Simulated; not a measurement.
# Si4Tm2, PBE: a self-consistent calculation at fixed positions

Program: an electronic-structure code (development build), plane waves with its own PAW datasets. The cell is strained, with displaced atoms. It was generated, and needn't be a real material.

## Input

Lengths are in Å, energies in eV and positions fractional. Keys for the starting density, mixing and convergence are left out.

```yaml
crystal:
  lattice:
    - [5.379502, 3.167374, -0.049701]
    - [-1.825609, 3.223565, -0.029691]
    - [-0.01083, -0.043363, 4.056354]
  atoms:
    - { symbol: Si, position: [0.122424, 0.483155, 0.482281], spin: 0.0 }
    - { symbol: Si, position: [0.667222, 0.993683, 0.493612], spin: 0.0 }
    - { symbol: Si, position: [0.337648, 0.067182, 0.506508], spin: 0.0 }
    - { symbol: Si, position: [0.813185, 0.517966, 0.50071], spin: 0.0 }
    - { symbol: Tm, position: [0.98641, 0.034709, 0.037458], spin: 2.0 }
    - { symbol: Tm, position: [0.474279, 0.511436, 0.001602], spin: -2.0 }
kpoints:
  mp_grid: { grid: [3, 5, 5], shift: [0.5, 0.0, 0.5] }
magnetization:
  spin_polarized: true
scf:
  occupations: { method: fermi_dirac }
hamiltonian:
  pseudopotentials: { kind: paw }
  xc: pbe
basis:
  ecutwfc: 420
```

## Result

- Free energy: -28365.3932 eV per cell, -4727.5655 eV per atom (its zero depends on the PAW datasets)
- Energy extrapolated to zero smearing: -28365.2064 eV per cell
- Valence electrons: 62
- k-points at the start of the run: 38
- Spin: collinear
- Total spin moment of the cell: about -0.1 μB

Electrons near each atom are the smooth valence density's integral over a sphere (radii in Å: Si 1.40, Tm 1.40). The spheres may overlap, only waves up to 11 Å⁻¹ are summed, and the values aren't ionic charges. The spin moments are the program's own, from other spheres that don't overlap.

| Atom | Electrons | Spin moment, μB |
|---|---|---|
| Si 1 | 4.35 | 0.00 |
| Si 2 | 4.41 | 0.00 |
| Si 3 | 4.16 | 0.00 |
| Si 4 | 4.55 | 0.00 |
| Tm 5 | 21.19 | 1.23 |
| Tm 6 | 21.11 | -1.26 |

Long-wave Fourier components of the smooth valence density, as its integral over the cell times exp(-iG·r), in electrons:

| h k l | d, Å | Re | Im |
|---|---|---|---|
| 1 0 0 | 6.241 | 0.47 | -0.84 |
| 0 0 1 | 4.056 | 27.9 | -4.71 |
| 0 1 0 | 3.704 | -0.52 | -3.26 |
| 1 0 -1 | 3.425 | -0.75 | 2.20 |
| 1 0 1 | 3.377 | -0.15 | -5.63 |
| 1 1 0 | 3.209 | 28.9 | -0.67 |
| 1 -1 0 | 3.162 | 29.3 | 8.24 |
| 2 0 0 | 3.121 | 29.1 | 7.55 |
| 0 1 -1 | 2.757 | 0.13 | 1.45 |
| 0 1 1 | 2.714 | -1.36 | -4.89 |
| 1 1 -1 | 2.543 | 29.9 | 2.81 |
| 1 -1 1 | 2.501 | 28.5 | 4.25 |
| 2 0 -1 | 2.492 | 27.0 | 10.2 |
| 1 1 1 | 2.490 | 28.5 | -3.87 |

This state isn't known to be the ground state. An open f shell has many self-consistent states, and a run often ends in a higher one.
